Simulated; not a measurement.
# Ag2Se4In2, PBE: a self-consistent calculation at fixed positions

Program: an electronic-structure code (development build), plane waves with its own PAW datasets. The cell matches entry 1509409 of the Crystallography Open Database, at 0.987 times its volume per atom.

## Input

Lengths are in Å, energies in eV and positions fractional. Keys for the starting density, mixing and convergence are left out.

```yaml
crystal:
  lattice:
    - [0.0, 6.076147, 0.0]
    - [6.076147, 0.0, 0.0]
    - [3.038074, 3.038074, -5.82937]
  atoms:
    - { symbol: Ag, position: [0.0, 0.0, 0.0] }
    - { symbol: Ag, position: [0.75, 0.25, 0.5] }
    - { symbol: Se, position: [0.375, 0.38345, 0.75] }
    - { symbol: Se, position: [0.61655, 0.125, 0.25] }
    - { symbol: Se, position: [0.875, 0.86655, 0.75] }
    - { symbol: Se, position: [0.13345, 0.625, 0.25] }
    - { symbol: In, position: [0.5, 0.5, 0.0] }
    - { symbol: In, position: [0.25, 0.75, 0.5] }
kpoints:
  mp_grid: { grid: [4, 4, 3], shift: [0.5, 0.5, 0.5] }
magnetization:
  spin_polarized: false
scf:
  occupations: { method: cold, width: 0.2255 }
  lower_state_search: "off"
hamiltonian:
  pseudopotentials: { kind: paw }
  xc: pbe
basis:
  ecutwfc: 420
```

## Result

- Free energy: -48256.2825 eV per cell, -6032.0353 eV per atom (its zero depends on the PAW datasets)
- Energy extrapolated to zero smearing: -48256.2825 eV per cell
- Valence electrons: 128
- k-points at the start of the run: 16
- Spin: not polarised

Electrons near each atom are the smooth valence density's integral over a sphere (radii in Å: Ag 1.40, Se 1.40, In 1.40). The spheres may overlap, only waves up to 11 Å⁻¹ are summed, and the values aren't ionic charges.

| Atom | Electrons |
|---|---|
| Ag 1 | 18.10 |
| Ag 2 | 18.10 |
| Se 3 | 15.13 |
| Se 4 | 15.13 |
| Se 5 | 15.13 |
| Se 6 | 15.13 |
| In 7 | 11.57 |
| In 8 | 11.57 |

Long-wave Fourier components of the smooth valence density, as its integral over the cell times exp(-iG·r), in electrons:

| h k l | d, Å | Re | Im |
|---|---|---|---|
| 0 1 0 | 5.388 | 4.92 | -4.92 |
| 0 1 1 | 5.388 | 4.92 | 4.92 |
| 1 0 0 | 5.388 | 4.92 | 4.92 |
| 1 0 1 | 5.388 | 4.92 | -4.92 |
| 1 1 0 | 3.459 | 44.5 | 47.3 |
| 1 -1 1 | 3.459 | 44.5 | 47.3 |
| 1 -1 -1 | 3.459 | 44.5 | -47.3 |
| 1 1 2 | 3.459 | 44.5 | -47.3 |
| 0 1 -1 | 3.274 | 6.28 | 6.28 |
| 1 0 -1 | 3.274 | 6.28 | -6.28 |
| 0 1 2 | 3.274 | 6.28 | -6.28 |
| 1 0 2 | 3.274 | 6.28 | 6.28 |
| 0 2 1 | 3.038 | -3.02 | 0.00 |
| 2 0 1 | 3.038 | -3.02 | 0.00 |

This state isn't known to be the ground state.
